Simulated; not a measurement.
# Sn3Pd6Sc3, PBE: a self-consistent calculation at fixed positions

Program: an electronic-structure code (development build), plane waves with its own PAW datasets. The cell is a slab in vacuum. It was generated, and needn't be a real material.

## Input

Lengths are in Å, energies in eV and positions fractional. Keys for the starting density, mixing and convergence are left out.

```yaml
crystal:
  lattice:
    - [4.612231, 0.0, 0.0]
    - [-2.307944, 3.978527, 0.0]
    - [0.0, 0.0, 23.677504]
  atoms:
    - { symbol: Sn, position: [0.300413, 0.715793, 0.096884] }
    - { symbol: Sn, position: [0.934848, 0.074941, 0.260721] }
    - { symbol: Sn, position: [0.612737, 0.330892, 0.416168] }
    - { symbol: Pd, position: [0.633653, 0.372867, 0.057076] }
    - { symbol: Pd, position: [0.255376, 0.680822, 0.224578] }
    - { symbol: Pd, position: [0.942068, 0.041755, 0.379386] }
    - { symbol: Pd, position: [0.965058, 0.04682, 0.131451] }
    - { symbol: Pd, position: [0.653415, 0.440977, 0.294266] }
    - { symbol: Pd, position: [0.290618, 0.706383, 0.461723] }
    - { symbol: Sc, position: [0.96371, 0.007915, 0.016366] }
    - { symbol: Sc, position: [0.610265, 0.41178, 0.171351] }
    - { symbol: Sc, position: [0.302314, 0.75093, 0.339604] }
kpoints:
  mp_grid: { grid: [5, 5, 1], shift: [0.0, 0.0, 0.0] }
magnetization:
  spin_polarized: false
scf:
  occupations: { method: fermi_dirac }
  lower_state_search: "off"
hamiltonian:
  pseudopotentials: { kind: paw }
  xc: pbe
basis:
  ecutwfc: 420
```

## Result

- Free energy: -66323.4990 eV per cell, -5526.9582 eV per atom (its zero depends on the PAW datasets)
- Energy extrapolated to zero smearing: -66323.3954 eV per cell
- Valence electrons: 183
- k-points at the start of the run: 13
- Spin: not polarised

Electrons near each atom are the smooth valence density's integral over a sphere (radii in Å: Sn 1.40, Pd 1.40, Sc 1.40). The spheres may overlap, only waves up to 11 Å⁻¹ are summed, and the values aren't ionic charges.

| Atom | Electrons |
|---|---|
| Sn 1 | 12.37 |
| Sn 2 | 12.42 |
| Sn 3 | 12.30 |
| Pd 4 | 17.37 |
| Pd 5 | 17.41 |
| Pd 6 | 17.36 |
| Pd 7 | 17.41 |
| Pd 8 | 17.42 |
| Pd 9 | 17.09 |
| Sc 10 | 9.41 |
| Sc 11 | 9.61 |
| Sc 12 | 9.64 |

Long-wave Fourier components of the smooth valence density, as its integral over the cell times exp(-iG·r), in electrons:

| h k l | d, Å | Re | Im |
|---|---|---|---|
| 0 0 1 | 23.677 | 5.04 | -119 |
| 0 0 2 | 11.839 | -5.25 | -0.27 |
| 0 0 3 | 7.893 | 6.57 | -38.9 |
| 0 0 4 | 5.919 | -5.08 | -6.38 |
| 0 0 5 | 4.736 | -3.98 | -26.7 |
| 1 -1 0 | 3.991 | -0.52 | 1.02 |
| 1 0 0 | 3.990 | 2.76 | 2.79 |
| 0 1 0 | 3.978 | -2.66 | 3.14 |
| 0 0 6 | 3.946 | -17.9 | 5.23 |
| 1 -1 1 | 3.936 | 16.5 | -8.62 |
| 1 -1 -1 | 3.936 | 12.2 | -5.54 |
| 1 0 1 | 3.934 | 9.09 | 6.34 |
| 1 0 -1 | 3.934 | 2.24 | 13.9 |
| 0 1 1 | 3.924 | 4.02 | -6.40 |

This state isn't known to be the ground state.
